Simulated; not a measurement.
# SSe, a composed functional: a self-consistent calculation at fixed positions

Program: an electronic-structure code (development build), plane waves with its own PAW datasets. The cell is a known structure type with other elements put in, then strained and with its atoms displaced. It was generated, and needn't be a real material.

## Input

Lengths are in Å, energies in eV and positions fractional. Keys for the starting density, mixing and convergence are left out.

```yaml
crystal:
  lattice:
    - [0.028219, 2.853412, 2.822697]
    - [2.753943, 0.042544, 2.808371]
    - [2.76823, 2.853372, 0.028258]
  atoms:
    - { symbol: S, position: [0.458555, 0.471674, 0.46426] }
    - { symbol: Se, position: [0.857667, 0.075307, 0.023024] }
kpoints:
  mp_grid: { grid: [6, 6, 6], shift: [0.0, 0.0, 0.5] }
magnetization:
  spin_polarized: false
scf:
  occupations: { method: fermi_dirac }
  lower_state_search: "off"
hamiltonian:
  pseudopotentials: { kind: paw }
  xc: { exchange: r2scan, correlation: pbe }
basis:
  ecutwfc: 500
```

## Result

- Free energy: -6382.0735 eV per cell, -3191.0367 eV per atom (its zero depends on the PAW datasets)
- Energy extrapolated to zero smearing: -6382.0512 eV per cell
- Valence electrons: 22
- k-points at the start of the run: 108
- Spin: not polarised

Electrons near each atom are the smooth valence density's integral over a sphere (radii in Å: S 1.32, Se 1.40). The spheres may overlap, only waves up to 11 Å⁻¹ are summed, and the values aren't ionic charges.

| Atom | Electrons |
|---|---|
| S 1 | 5.11 |
| Se 2 | 14.78 |

Long-wave Fourier components of the smooth valence density, as its integral over the cell times exp(-iG·r), in electrons:

| h k l | d, Å | Re | Im |
|---|---|---|---|
| 1 1 1 | 3.263 | 8.66 | 1.29 |
| 0 0 1 | 3.220 | 8.38 | -2.29 |
| 1 0 0 | 3.219 | 4.30 | 8.06 |
| 0 1 0 | 3.198 | 7.22 | -5.62 |
| 1 0 1 | 2.832 | 9.53 | 8.07 |
| 1 1 0 | 2.801 | 11.3 | 5.12 |
| 0 1 1 | 2.747 | 10.4 | -5.07 |
| 2 1 1 | 2.007 | 3.46 | 7.72 |
| 1 1 2 | 1.987 | 8.23 | 1.66 |
| 0 1 -1 | 1.977 | 7.89 | -2.49 |
| 1 2 1 | 1.966 | 8.00 | -0.95 |
| 1 -1 0 | 1.957 | 2.22 | 7.49 |
| 1 0 -1 | 1.956 | 4.59 | 6.60 |
| 2 1 2 | 1.716 | 3.34 | 5.39 |

This state isn't known to be the ground state.
